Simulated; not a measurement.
# O4Ru2K2Na4, BLYP: a self-consistent calculation at fixed positions

Program: an electronic-structure code (development build), plane waves with its own PAW datasets. The cell is a slab in vacuum. It was generated, and needn't be a real material.

## Input

Lengths are in Å, energies in eV and positions fractional. Keys for the starting density, mixing and convergence are left out.

```yaml
crystal:
  lattice:
    - [11.517671, 0.0, 0.0]
    - [-0.099431, 3.904747, 0.0]
    - [0.0, 0.0, 14.170771]
  atoms:
    - { symbol: O, position: [0.114836, 0.004902, 0.0302] }
    - { symbol: O, position: [0.779192, 0.986432, 0.132128] }
    - { symbol: O, position: [0.498684, 0.506043, 0.216828] }
    - { symbol: O, position: [0.159705, 0.498524, 0.285484] }
    - { symbol: Ru, position: [0.813992, 0.024035, 0.250325] }
    - { symbol: Ru, position: [0.346066, 0.500762, 0.266888] }
    - { symbol: K, position: [0.944792, 0.465498, 0.08784] }
    - { symbol: K, position: [0.452071, 0.011432, 0.091072] }
    - { symbol: Na, position: [0.112757, 0.950512, 0.225393] }
    - { symbol: Na, position: [0.545766, 0.006993, 0.305253] }
    - { symbol: Na, position: [0.659929, 0.500625, 0.154224] }
    - { symbol: Na, position: [0.225895, 0.472426, 0.038281] }
kpoints:
  mp_grid: { grid: [2, 5, 1], shift: [0.5, 0.5, 0.0] }
magnetization:
  spin_polarized: false
scf:
  occupations: { method: fermi_dirac }
  lower_state_search: "off"
hamiltonian:
  pseudopotentials: { kind: paw }
  xc: blyp
basis:
  ecutwfc: 420
```

## Result

- Free energy: -23102.1222 eV per cell, -1925.1768 eV per atom (its zero depends on the PAW datasets)
- Energy extrapolated to zero smearing: -23101.8550 eV per cell
- Valence electrons: 110
- k-points at the start of the run: 5
- Spin: not polarised

Electrons near each atom are the smooth valence density's integral over a sphere (radii in Å: O 0.95, Ru 1.40, K 1.40, Na 1.40). The spheres may overlap, only waves up to 11 Å⁻¹ are summed, and the values aren't ionic charges.

| Atom | Electrons |
|---|---|
| O 1 | 5.43 |
| O 2 | 5.71 |
| O 3 | 5.67 |
| O 4 | 5.46 |
| Ru 5 | 15.35 |
| Ru 6 | 14.93 |
| K 7 | 7.86 |
| K 8 | 7.87 |
| Na 9 | 8.46 |
| Na 10 | 8.32 |
| Na 11 | 8.55 |
| Na 12 | 8.35 |

Long-wave Fourier components of the smooth valence density, as its integral over the cell times exp(-iG·r), in electrons:

| h k l | d, Å | Re | Im |
|---|---|---|---|
| 0 0 1 | 14.171 | 34.6 | -83.9 |
| 1 0 0 | 11.514 | -4.72 | -6.02 |
| 1 0 1 | 8.936 | 7.72 | 5.54 |
| 1 0 -1 | 8.936 | 5.76 | -11.7 |
| 0 0 2 | 7.085 | -37.6 | -27.6 |
| 1 0 2 | 6.034 | 20.4 | -11.3 |
| 1 0 -2 | 6.034 | 3.45 | -3.86 |
| 2 0 0 | 5.757 | -7.29 | 0.65 |
| 2 0 1 | 5.334 | 1.85 | 2.46 |
| 2 0 -1 | 5.334 | -6.30 | -9.17 |
| 0 0 3 | 4.724 | 4.41 | 18.0 |
| 2 0 2 | 4.468 | 4.38 | -6.07 |
| 2 0 -2 | 4.468 | 4.74 | -8.41 |
| 1 0 3 | 4.370 | 4.89 | -25.7 |

This state isn't known to be the ground state.
